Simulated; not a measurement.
# SiMg2, a composed functional: a self-consistent calculation at fixed positions

Program: an electronic-structure code (development build), plane waves with its own PAW datasets. The cell is strained, with displaced atoms. It was generated, and needn't be a real material.

## Input

Lengths are in Å, energies in eV and positions fractional. Keys for the starting density, mixing and convergence are left out.

```yaml
crystal:
  lattice:
    - [-0.120457, 3.134067, 3.128562]
    - [3.204978, -0.167619, 3.175724]
    - [3.201228, 3.177478, -0.163869]
  atoms:
    - { symbol: Si, position: [0.003261, 0.978819, 0.015139] }
    - { symbol: Mg, position: [0.287917, 0.245411, 0.229513] }
    - { symbol: Mg, position: [0.734187, 0.757982, 0.738523] }
kpoints:
  mp_grid: { grid: [3, 3, 3], shift: [0, 0, 0] }
magnetization:
  spin_polarized: false
scf:
  occupations: { method: fermi_dirac }
hamiltonian:
  pseudopotentials: { kind: paw }
  xc: { exchange: pbe, correlation: pbe, exx: { coeff: 0.335 } }
basis:
  ecutwfc: 420
```

## Result

The hybrid ran on the mesh above. Its free energy and density were then corrected to a 5×5×5 mesh, by adding the change that a PBE run showed between the two meshes.

- Free energy: -4485.8481 eV per cell, -1495.2827 eV per atom (its zero depends on the PAW datasets)
- Valence electrons: 24
- k-points at the start of the run: 14
- Spin: not polarised

Electrons near each atom are the smooth valence density's integral over a sphere (radii in Å: Si 1.40, Mg 1.40). The spheres may overlap, only waves up to 11 Å⁻¹ are summed, and the values aren't ionic charges.

| Atom | Electrons |
|---|---|
| Si 1 | 3.30 |
| Mg 2 | 8.87 |
| Mg 3 | 8.86 |

Long-wave Fourier components of the smooth valence density, as its integral over the cell times exp(-iG·r), in electrons:

| h k l | d, Å | Re | Im |
|---|---|---|---|
| 0 1 0 | 3.830 | 2.59 | 0.27 |
| 0 0 1 | 3.824 | 2.42 | -0.16 |
| 1 0 0 | 3.755 | -0.68 | 0.15 |
| 1 1 1 | 3.573 | 3.20 | 0.06 |
| 0 1 1 | 3.260 | -13.1 | -1.26 |
| 1 0 1 | 3.232 | -13.1 | -0.62 |
| 1 1 0 | 3.227 | -13.0 | 1.33 |
| 0 1 -1 | 2.363 | 12.9 | -1.35 |
| 1 -1 0 | 2.343 | 12.5 | -0.75 |
| 1 0 -1 | 2.338 | 12.4 | -2.07 |
| 1 2 1 | 2.251 | 12.5 | 0.14 |
| 1 1 2 | 2.251 | 12.4 | 1.47 |
| 2 1 1 | 2.212 | 11.8 | -0.58 |
| 1 -1 1 | 2.002 | -2.16 | -0.08 |

This state isn't known to be the ground state.
